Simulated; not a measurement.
# Os2Sb4S8Cl2, PBE +U: a self-consistent calculation at fixed positions

Program: an electronic-structure code (development build), plane waves with its own PAW datasets. The cell is a known structure type with other elements put in, at an estimated volume. It was generated, and needn't be a real material.

## Input

Lengths are in Å, energies in eV and positions fractional. Keys for the starting density, mixing and convergence are left out.

```yaml
crystal:
  lattice:
    - [0.0, 3.820575, 0.0]
    - [9.857421, -1.910288, 0.0]
    - [-4.553923, 1.910288, -10.080288]
  atoms:
    - { symbol: Os, position: [0.16236, 0.88522, 0.5605], spin: 2.0 }
    - { symbol: Os, position: [0.83764, 0.11478, 0.4395], spin: 2.0 }
    - { symbol: Sb, position: [0.45245, 0.68286, 0.77796] }
    - { symbol: Sb, position: [0.54755, 0.31714, 0.22204] }
    - { symbol: Sb, position: [0.79851, 0.69173, 0.09471] }
    - { symbol: Sb, position: [0.20149, 0.30827, 0.90529] }
    - { symbol: S, position: [0.18214, 0.49788, 0.1336] }
    - { symbol: S, position: [0.81786, 0.50212, 0.8664] }
    - { symbol: S, position: [0.40261, 0.82457, 0.01935] }
    - { symbol: S, position: [0.59739, 0.17543, 0.98065] }
    - { symbol: S, position: [0.03729, 0.85728, 0.7827] }
    - { symbol: S, position: [0.96271, 0.14272, 0.2173] }
    - { symbol: Cl, position: [0.60543, 0.68056, 0.4697] }
    - { symbol: Cl, position: [0.39457, 0.31944, 0.5303] }
    - { symbol: S, position: [0.28816, 0.92494, 0.34862] }
    - { symbol: S, position: [0.71184, 0.07506, 0.65138] }
kpoints:
  mp_grid: { grid: [5, 2, 2], shift: [0.5, 0.0, 0.5] }
magnetization:
  spin_polarized: true
scf:
  occupations: { method: methfessel_paxton, width: 0.0105 }
hamiltonian:
  pseudopotentials: { kind: paw }
  xc: pbe
  hubbard:
    sites: [{ species: Os, l: d, u_eff: 3.31 }]
    projectors: all-electron-ortho-atomic
basis:
  ecutwfc: 420
```

## Result

- Free energy: -58079.4512 eV per cell, -3629.9657 eV per atom (its zero depends on the PAW datasets)
- Energy extrapolated to zero smearing: -58079.4512 eV per cell
- Valence electrons: 154
- k-points at the start of the run: 10 (the crystal's symmetry wasn't imposed)
- Spin: collinear
- Total spin moment of the cell: about 2.0 μB

Electrons near each atom are the smooth valence density's integral over a sphere (radii in Å: Os 1.40, Sb 1.40, S 1.32, Cl 1.28). The spheres may overlap, only waves up to 11 Å⁻¹ are summed, and the values aren't ionic charges. The spin moments are the program's own, from other spheres that don't overlap.

| Atom | Electrons | Spin moment, μB |
|---|---|---|
| Os 1 | 14.41 | 0.82 |
| Os 2 | 14.41 | 0.82 |
| Sb 3 | 12.98 | 0.01 |
| Sb 4 | 12.98 | 0.01 |
| Sb 5 | 12.96 | 0.00 |
| Sb 6 | 12.96 | 0.00 |
| S 7 | 5.32 | 0.00 |
| S 8 | 5.32 | 0.00 |
| S 9 | 5.33 | 0.00 |
| S 10 | 5.33 | 0.00 |
| S 11 | 5.30 | 0.00 |
| S 12 | 5.30 | 0.00 |
| Cl 13 | 6.15 | 0.00 |
| Cl 14 | 6.15 | 0.00 |
| S 15 | 5.25 | -0.05 |
| S 16 | 5.25 | -0.05 |

Long-wave Fourier components of the smooth valence density, as its integral over the cell times exp(-iG·r), in electrons:

| h k l | d, Å | Re | Im |
|---|---|---|---|
| 0 0 1 | 10.080 | 1.54 | 0.00 |
| 0 1 0 | 8.983 | 6.18 | 0.00 |
| 0 1 -1 | 8.724 | -13.5 | 0.00 |
| 0 1 1 | 5.650 | -45.5 | 0.00 |
| 0 1 -2 | 5.458 | -3.50 | 0.00 |
| 0 0 2 | 5.040 | 11.9 | 0.00 |
| 0 2 -1 | 4.925 | -12.1 | 0.00 |
| 0 2 0 | 4.492 | -28.8 | 0.00 |
| 0 2 -2 | 4.362 | -4.91 | 0.00 |
| 0 1 2 | 3.781 | 26.0 | 0.00 |
| 1 -1 1 | 3.732 | -6.93 | 0.00 |
| 1 0 0 | 3.732 | -6.93 | 0.00 |
| 0 1 -3 | 3.684 | -19.2 | 0.00 |
| 1 -1 0 | 3.619 | 12.3 | 0.00 |

This state isn't known to be the ground state.
